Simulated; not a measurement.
# Sr2Tm2Cd2Cr6, r2SCAN +U: a self-consistent calculation at fixed positions

Program: an electronic-structure code (development build), plane waves with its own PAW datasets. The cell is a known structure type with other elements put in, at an estimated volume. It was generated, and needn't be a real material.

## Input

Lengths are in Å, energies in eV and positions fractional. Keys for the starting density, mixing and convergence are left out.

```yaml
crystal:
  lattice:
    - [3.819578, 0.0, 0.0]
    - [1.909789, -7.208949, 0.0]
    - [0.0, 0.0, -10.023284]
  atoms:
    - { symbol: Sr, position: [0.2519, 0.4962, 0.25] }
    - { symbol: Sr, position: [0.7481, 0.5038, 0.75] }
    - { symbol: Tm, position: [0.0, 0.0, 0.5] }
    - { symbol: Tm, position: [0.0, 0.0, 0.0] }
    - { symbol: Cd, position: [0.45906, 0.08188, 0.75] }
    - { symbol: Cd, position: [0.54094, 0.91812, 0.25] }
    - { symbol: Cr, position: [0.37745, 0.2451, 0.54389] }
    - { symbol: Cr, position: [0.62255, 0.7549, 0.04389] }
    - { symbol: Cr, position: [0.62255, 0.7549, 0.45611] }
    - { symbol: Cr, position: [0.37745, 0.2451, 0.95611] }
    - { symbol: Cr, position: [0.06366, 0.87268, 0.75] }
    - { symbol: Cr, position: [0.93634, 0.12732, 0.25] }
kpoints:
  mp_grid: { grid: [5, 3, 2], shift: [0.0, 0.0, 0.0] }
magnetization:
  spin_polarized: false
scf:
  occupations: { method: fermi_dirac }
hamiltonian:
  pseudopotentials: { kind: paw }
  xc: r2scan
  hubbard:
    projectors: all-electron-ortho-atomic
    sites:
      - { species: Cr, l: d, u_eff: 5.38 }
      - { species: Tm, l: f, u_eff: 5.03 }
basis:
  ecutwfc: 500
```

## Result

- Free energy: -69737.0537 eV per cell, -5811.4211 eV per atom (its zero depends on the PAW datasets)
- Energy extrapolated to zero smearing: -69736.8987 eV per cell
- Valence electrons: 190
- k-points at the start of the run: 16 (the crystal's symmetry wasn't imposed)
- Spin: not polarised

Electrons near each atom are the smooth valence density's integral over a sphere (radii in Å: Sr 1.40, Tm 1.40, Cd 1.40, Cr 1.40). The spheres may overlap, only waves up to 11 Å⁻¹ are summed, and the values aren't ionic charges.

| Atom | Electrons |
|---|---|
| Sr 1 | 8.03 |
| Sr 2 | 8.03 |
| Tm 3 | 21.21 |
| Tm 4 | 21.21 |
| Cd 5 | 19.36 |
| Cd 6 | 19.36 |
| Cr 7 | 13.33 |
| Cr 8 | 13.33 |
| Cr 9 | 13.33 |
| Cr 10 | 13.33 |
| Cr 11 | 13.41 |
| Cr 12 | 13.41 |

Eigenvalues of the Hubbard occupation matrices (for one spin):

- Tm 3 4f: 0.21 1.00 1.00 1.00 1.00 1.00 1.00
- Tm 4 4f: 0.21 1.00 1.00 1.00 1.00 1.00 1.00
- Cr 7 3d: 0.03 0.04 0.78 0.92 0.93
- Cr 8 3d: 0.03 0.04 0.78 0.92 0.93
- Cr 9 3d: 0.03 0.04 0.78 0.92 0.93
- Cr 10 3d: 0.03 0.04 0.78 0.92 0.93
- Cr 11 3d: 0.03 0.05 0.85 0.85 0.93
- Cr 12 3d: 0.03 0.05 0.85 0.85 0.93

Long-wave Fourier components of the smooth valence density, as its integral over the cell times exp(-iG·r), in electrons:

| h k l | d, Å | Re | Im |
|---|---|---|---|
| 0 1 0 | 7.209 | 77.5 | 0.00 |
| 0 1 1 | 5.853 | 12.9 | 0.00 |
| 0 1 -1 | 5.853 | -12.9 | 0.00 |
| 0 0 2 | 5.012 | 7.55 | 0.00 |
| 0 1 2 | 4.115 | 6.86 | 0.00 |
| 0 1 -2 | 4.115 | 6.86 | 0.00 |
| 1 0 0 | 3.692 | -5.57 | 0.00 |
| 1 1 0 | 3.692 | -5.57 | 0.00 |
| 0 2 0 | 3.604 | 18.4 | 0.00 |
| 1 0 1 | 3.465 | 12.4 | -0.06 |
| 1 0 -1 | 3.465 | -12.4 | -0.06 |
| 1 1 1 | 3.465 | -12.4 | -0.06 |
| 1 1 -1 | 3.465 | 12.4 | -0.06 |
| 0 2 1 | 3.392 | 5.61 | 0.00 |

This state isn't known to be the ground state.
